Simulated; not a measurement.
# Ru2AlNb, HSE06: a self-consistent calculation at fixed positions

Program: an electronic-structure code (development build), plane waves with its own PAW datasets. The cell matches entry 1523383 of the Crystallography Open Database, at 0.970 times its volume per atom.

## Input

Lengths are in Å, energies in eV and positions fractional. Keys for the starting density, mixing and convergence are left out.

```yaml
crystal:
  lattice:
    - [0.0, 3.036575, 3.036575]
    - [3.036575, 0.0, 3.036575]
    - [3.036575, 3.036575, 0.0]
  atoms:
    - { symbol: Ru, position: [0.25, 0.25, 0.25] }
    - { symbol: Ru, position: [0.75, 0.75, 0.75] }
    - { symbol: Al, position: [0.0, 0.0, 0.0] }
    - { symbol: Nb, position: [0.5, 0.5, 0.5] }
kpoints:
  mp_grid: { grid: [3, 3, 3], shift: [0, 0, 0] }
magnetization:
  spin_polarized: false
scf:
  occupations: { method: fermi_dirac, width: 0.0166 }
hamiltonian:
  pseudopotentials: { kind: paw }
  xc: hse06
basis:
  ecutwfc: 420
```

## Result

The hybrid ran on the mesh above. Its free energy and density were then corrected to a 5×5×5 mesh, by adding the change that a PBE run showed between the two meshes.

- Free energy: -16856.4565 eV per cell, -4214.1141 eV per atom (its zero depends on the PAW datasets)
- Valence electrons: 48
- k-points at the start of the run: 4
- Spin: not polarised

Electrons near each atom are the smooth valence density's integral over a sphere (radii in Å: Ru 1.40, Al 1.40, Nb 1.40). The spheres may overlap, only waves up to 11 Å⁻¹ are summed, and the values aren't ionic charges.

| Atom | Electrons |
|---|---|
| Ru 1 | 15.52 |
| Ru 2 | 15.52 |
| Al 3 | 2.64 |
| Nb 4 | 11.62 |

Long-wave Fourier components of the smooth valence density, as its integral over the cell times exp(-iG·r), in electrons:

| h k l | d, Å | Re | Im |
|---|---|---|---|
| 0 1 0 | 3.506 | -6.95 | 0.00 |
| 1 0 0 | 3.506 | -6.95 | 0.00 |
| 0 0 1 | 3.506 | -6.95 | 0.00 |
| 1 1 1 | 3.506 | -6.95 | 0.00 |
| 0 1 1 | 3.037 | -12.2 | 0.00 |
| 1 0 1 | 3.037 | -12.2 | 0.00 |
| 1 1 0 | 3.037 | -12.2 | 0.00 |
| 1 -1 0 | 2.147 | 16.9 | 0.00 |
| 0 1 -1 | 2.147 | 16.9 | 0.00 |
| 1 0 -1 | 2.147 | 16.9 | 0.00 |
| 1 2 1 | 2.147 | 16.9 | 0.00 |
| 2 1 1 | 2.147 | 16.9 | 0.00 |
| 1 1 2 | 2.147 | 16.9 | 0.00 |
| 0 2 1 | 1.831 | -3.20 | 0.00 |

This state isn't known to be the ground state.
